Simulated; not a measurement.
# PdZr, r2SCAN: a self-consistent calculation at fixed positions

Program: an electronic-structure code (development build), plane waves with its own PAW datasets. The cell is a known structure type with other elements put in, at an estimated volume. It was generated, and needn't be a real material.

## Input

Lengths are in Å, energies in eV and positions fractional. Keys for the starting density, mixing and convergence are left out.

```yaml
crystal:
  lattice:
    - [0.0, 2.459582, 2.459582]
    - [2.459582, 0.0, 2.459582]
    - [2.459582, 2.459582, 0.0]
  atoms:
    - { symbol: Pd, position: [0.0, 0.0, 0.0] }
    - { symbol: Zr, position: [0.5, 0.5, 0.5] }
kpoints:
  mp_grid: { grid: [6, 6, 6], shift: [0.0, 0.0, 0.0] }
magnetization:
  spin_polarized: false
scf:
  occupations: { method: fermi_dirac }
  lower_state_search: "off"
hamiltonian:
  pseudopotentials: { kind: paw }
  xc: r2scan
basis:
  ecutwfc: 500
```

## Result

- Free energy: -11179.4319 eV per cell, -5589.7160 eV per atom (its zero depends on the PAW datasets)
- Energy extrapolated to zero smearing: -11179.4117 eV per cell
- Valence electrons: 30
- k-points at the start of the run: 16
- Spin: not polarised

Electrons near each atom are the smooth valence density's integral over a sphere (radii in Å: Pd 1.40, Zr 1.40). The spheres may overlap, only waves up to 11 Å⁻¹ are summed, and the values aren't ionic charges.

| Atom | Electrons |
|---|---|
| Pd 1 | 18.21 |
| Zr 2 | 10.78 |

Long-wave Fourier components of the smooth valence density, as the integral over the cell of the density times exp(-iG·r), in electrons:

| h k l | d, Å | Re | Im |
|---|---|---|---|
| 0 1 0 | 2.840 | 5.56 | 0.00 |
| 1 0 0 | 2.840 | 5.56 | 0.00 |
| 0 0 1 | 2.840 | 5.56 | 0.00 |
| 1 1 1 | 2.840 | 5.56 | 0.00 |
| 0 1 1 | 2.460 | 14.2 | 0.00 |
| 1 0 1 | 2.460 | 14.2 | 0.00 |
| 1 1 0 | 2.460 | 14.2 | 0.00 |
| 1 1 2 | 1.739 | 8.07 | 0.00 |
| 1 2 1 | 1.739 | 8.07 | 0.00 |
| 1 -1 0 | 1.739 | 8.07 | 0.00 |
| 2 1 1 | 1.739 | 8.07 | 0.00 |
| 0 1 -1 | 1.739 | 8.07 | 0.00 |
| 1 0 -1 | 1.739 | 8.07 | 0.00 |
| 0 2 1 | 1.483 | 2.69 | 0.00 |

This state isn't known to be the ground state.
